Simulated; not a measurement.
# B2Pt6Na2, PBE: a self-consistent calculation at fixed positions

Program: an electronic-structure code (development build), plane waves with its own PAW datasets. The cell is strained, with displaced atoms. It was generated, and needn't be a real material.

## Input

Lengths are in Å, energies in eV and positions fractional. Keys for the starting density, mixing and convergence are left out.

```yaml
crystal:
  lattice:
    - [2.795868, 4.84664, 0.002207]
    - [-2.796278, 4.846877, 0.00087]
    - [0.001327, 0.001763, 5.554196]
  atoms:
    - { symbol: B, position: [0.322156, 0.328878, 0.504985] }
    - { symbol: B, position: [0.663867, 0.657484, 0.501534] }
    - { symbol: Pt, position: [0.512661, 0.484715, 0.239513] }
    - { symbol: Pt, position: [0.51122, 0.988687, 0.255765] }
    - { symbol: Pt, position: [0.014175, 0.496016, 0.252078] }
    - { symbol: Pt, position: [0.013179, 0.48249, 0.752479] }
    - { symbol: Pt, position: [0.49036, 0.99939, 0.750146] }
    - { symbol: Pt, position: [0.498286, 0.500637, 0.728182] }
    - { symbol: Na, position: [0.98083, 0.025735, 0.990964] }
    - { symbol: Na, position: [0.98794, 0.992778, 0.510132] }
kpoints:
  mp_grid: { grid: [4, 4, 3], shift: [0.5, 0.5, 0.0] }
magnetization:
  spin_polarized: false
scf:
  occupations: { method: fermi_dirac }
  lower_state_search: "off"
hamiltonian:
  pseudopotentials: { kind: paw }
  xc: pbe
basis:
  ecutwfc: 420
```

## Result

- Free energy: -78426.7967 eV per cell, -7842.6797 eV per atom (its zero depends on the PAW datasets)
- Energy extrapolated to zero smearing: -78426.7373 eV per cell
- Valence electrons: 132
- k-points at the start of the run: 24
- Spin: not polarised

Electrons near each atom are the smooth valence density's integral over a sphere (radii in Å: B 1.15, Pt 1.40, Na 1.40). The spheres may overlap, only waves up to 11 Å⁻¹ are summed, and the values aren't ionic charges.

| Atom | Electrons |
|---|---|
| B 1 | 3.59 |
| B 2 | 3.47 |
| Pt 3 | 17.11 |
| Pt 4 | 17.16 |
| Pt 5 | 17.18 |
| Pt 6 | 17.20 |
| Pt 7 | 17.18 |
| Pt 8 | 17.27 |
| Na 9 | 8.42 |
| Na 10 | 8.41 |

Long-wave Fourier components of the smooth valence density, as its integral over the cell times exp(-iG·r), in electrons:

| h k l | d, Å | Re | Im |
|---|---|---|---|
| 0 0 1 | 5.554 | -6.27 | 0.95 |
| 1 1 0 | 4.847 | -16.0 | 0.35 |
| 0 1 0 | 4.844 | -16.0 | -3.23 |
| 1 0 0 | 4.844 | -15.9 | 0.07 |
| 1 1 1 | 3.653 | 3.40 | -0.32 |
| 1 0 1 | 3.652 | 5.72 | 1.32 |
| 0 1 -1 | 3.651 | 1.42 | -2.51 |
| 1 1 -1 | 3.651 | -0.65 | -1.74 |
| 0 1 1 | 3.651 | 2.91 | -0.56 |
| 1 0 -1 | 3.649 | 0.36 | -0.43 |
| 1 2 0 | 2.798 | -5.41 | -1.49 |
| 2 1 0 | 2.798 | -5.28 | 5.27 |
| 1 -1 0 | 2.796 | -5.19 | 4.38 |
| 0 0 2 | 2.777 | -44.4 | -2.93 |

This state isn't known to be the ground state.
